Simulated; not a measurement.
# BiKF6Rb2, a composed functional: a self-consistent calculation at fixed positions

Program: an electronic-structure code (development build), plane waves with its own PAW datasets. The cell is a known structure type with other elements put in, at an estimated volume. It was generated, and needn't be a real material.

## Input

Lengths are in Å, energies in eV and positions fractional. Keys for the starting density, mixing and convergence are left out.

```yaml
crystal:
  lattice:
    - [0.0, 4.732419, 4.732419]
    - [4.732419, 0.0, 4.732419]
    - [4.732419, 4.732419, 0.0]
  atoms:
    - { symbol: Bi, position: [0.0, 0.0, 0.0] }
    - { symbol: K, position: [0.5, 0.5, 0.5] }
    - { symbol: F, position: [0.765, 0.235, 0.235] }
    - { symbol: F, position: [0.235, 0.765, 0.235] }
    - { symbol: F, position: [0.235, 0.765, 0.765] }
    - { symbol: F, position: [0.765, 0.235, 0.765] }
    - { symbol: F, position: [0.235, 0.235, 0.765] }
    - { symbol: F, position: [0.765, 0.765, 0.235] }
    - { symbol: Rb, position: [0.25, 0.25, 0.25] }
    - { symbol: Rb, position: [0.75, 0.75, 0.75] }
kpoints:
  mp_grid: { grid: [4, 4, 4], shift: [0.0, 0.0, 0.0] }
magnetization:
  spin_polarized: false
scf:
  occupations: { method: fermi_dirac }
  lower_state_search: "off"
hamiltonian:
  pseudopotentials: { kind: paw }
  xc: { exchange: r2scan, correlation: pbe }
basis:
  ecutwfc: 500
```

## Result

- Free energy: -25376.1908 eV per cell, -2537.6191 eV per atom (its zero depends on the PAW datasets)
- Energy extrapolated to zero smearing: -25376.1908 eV per cell
- Valence electrons: 84
- k-points at the start of the run: 8
- Spin: not polarised

Electrons near each atom are the smooth valence density's integral over a sphere (radii in Å: Bi 1.40, K 1.40, F 0.96, Rb 1.40). The spheres may overlap, only waves up to 11 Å⁻¹ are summed, and the values aren't ionic charges.

| Atom | Electrons |
|---|---|
| Bi 1 | 12.67 |
| K 2 | 7.93 |
| F 3 | 6.74 |
| F 4 | 6.74 |
| F 5 | 6.74 |
| F 6 | 6.74 |
| F 7 | 6.74 |
| F 8 | 6.74 |
| Rb 9 | 7.44 |
| Rb 10 | 7.44 |

Long-wave Fourier components of the smooth valence density, as its integral over the cell times exp(-iG·r), in electrons:

| h k l | d, Å | Re | Im |
|---|---|---|---|
| 0 0 1 | 5.465 | 8.19 | 0.00 |
| 0 1 0 | 5.465 | 8.19 | 0.00 |
| 1 0 0 | 5.465 | 8.19 | 0.00 |
| 1 1 1 | 5.465 | 8.19 | 0.00 |
| 0 1 1 | 4.732 | 18.6 | 0.00 |
| 1 0 1 | 4.732 | 18.6 | 0.00 |
| 1 1 0 | 4.732 | 18.6 | 0.00 |
| 0 1 -1 | 3.346 | 12.4 | 0.00 |
| 1 0 -1 | 3.346 | 12.4 | 0.00 |
| 1 1 2 | 3.346 | 12.4 | 0.00 |
| 1 2 1 | 3.346 | 12.4 | 0.00 |
| 1 -1 0 | 3.346 | 12.4 | 0.00 |
| 2 1 1 | 3.346 | 12.4 | 0.00 |
| 0 1 2 | 2.854 | 1.62 | 0.00 |

This state isn't known to be the ground state.
